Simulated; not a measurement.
# K2S8Ce2Si2, PBE: a self-consistent calculation at fixed positions

Program: an electronic-structure code (development build), plane waves with its own PAW datasets. The cell matches entry 1531333 of the Crystallography Open Database, at 1.013 times its volume per atom.

## Input

Lengths are in Å, energies in eV and positions fractional. Keys for the starting density, mixing and convergence are left out.

```yaml
crystal:
  lattice:
    - [6.519942, 0.0, 0.0]
    - [0.0, 6.59055, 0.0]
    - [-2.613842, 0.0, 8.274425]
  atoms:
    - { symbol: K, position: [0.7217, 0.25, 0.9329] }
    - { symbol: K, position: [0.2783, 0.75, 0.0671] }
    - { symbol: S, position: [0.0005, 0.9982, 0.2732] }
    - { symbol: S, position: [0.9995, 0.4982, 0.7268] }
    - { symbol: S, position: [0.9995, 0.0018, 0.7268] }
    - { symbol: S, position: [0.0005, 0.5018, 0.2732] }
    - { symbol: Ce, position: [0.76945, 0.25, 0.44972] }
    - { symbol: Ce, position: [0.23055, 0.75, 0.55028] }
    - { symbol: Si, position: [0.212, 0.25, 0.3124] }
    - { symbol: Si, position: [0.788, 0.75, 0.6876] }
    - { symbol: S, position: [0.4082, 0.25, 0.1634] }
    - { symbol: S, position: [0.5918, 0.75, 0.8366] }
    - { symbol: S, position: [0.3908, 0.25, 0.5621] }
    - { symbol: S, position: [0.6092, 0.75, 0.4379] }
kpoints:
  mp_grid: { grid: [3, 3, 2], shift: [0.0, 0.0, 0.5] }
magnetization:
  spin_polarized: false
scf:
  occupations: { method: fermi_dirac }
  lower_state_search: "off"
hamiltonian:
  pseudopotentials: { kind: paw }
  xc: pbe
basis:
  ecutwfc: 420
```

## Result

- Free energy: -24734.4515 eV per cell, -1766.7465 eV per atom (its zero depends on the PAW datasets)
- Energy extrapolated to zero smearing: -24734.1106 eV per cell
- Valence electrons: 98
- k-points at the start of the run: 6
- Spin: not polarised

Electrons near each atom are the smooth valence density's integral over a sphere (radii in Å: K 1.40, S 1.32, Ce 1.40, Si 1.40). The spheres may overlap, only waves up to 11 Å⁻¹ are summed, and the values aren't ionic charges.

| Atom | Electrons |
|---|---|
| K 1 | 7.81 |
| K 2 | 7.81 |
| S 3 | 5.47 |
| S 4 | 5.47 |
| S 5 | 5.47 |
| S 6 | 5.47 |
| Ce 7 | 9.25 |
| Ce 8 | 9.25 |
| Si 9 | 4.27 |
| Si 10 | 4.27 |
| S 11 | 5.47 |
| S 12 | 5.47 |
| S 13 | 5.43 |
| S 14 | 5.43 |

Long-wave Fourier components of the smooth valence density, as the integral over the cell of the density times exp(-iG·r), in electrons:

| h k l | d, Å | Re | Im |
|---|---|---|---|
| 0 0 1 | 8.274 | -14.9 | 0.00 |
| 1 0 0 | 6.217 | 4.85 | 0.00 |
| 1 0 -1 | 5.896 | 2.71 | 0.00 |
| 0 1 1 | 5.155 | -8.24 | 0.00 |
| 0 1 -1 | 5.155 | 8.24 | 0.00 |
| 1 1 0 | 4.522 | 13.7 | 0.00 |
| 1 -1 0 | 4.522 | -13.7 | 0.00 |
| 1 1 -1 | 4.394 | 0.66 | 0.00 |
| 1 -1 -1 | 4.394 | -0.66 | 0.00 |
| 1 0 1 | 4.377 | -10.7 | 0.00 |
| 0 0 2 | 4.137 | 3.54 | 0.00 |
| 1 0 -2 | 4.053 | 4.88 | 0.00 |
| 1 1 1 | 3.646 | 3.55 | 0.00 |
| 1 -1 1 | 3.646 | -3.55 | 0.00 |

This state isn't known to be the ground state. Spin polarisation was switched off, and a magnetic state may lie much lower.
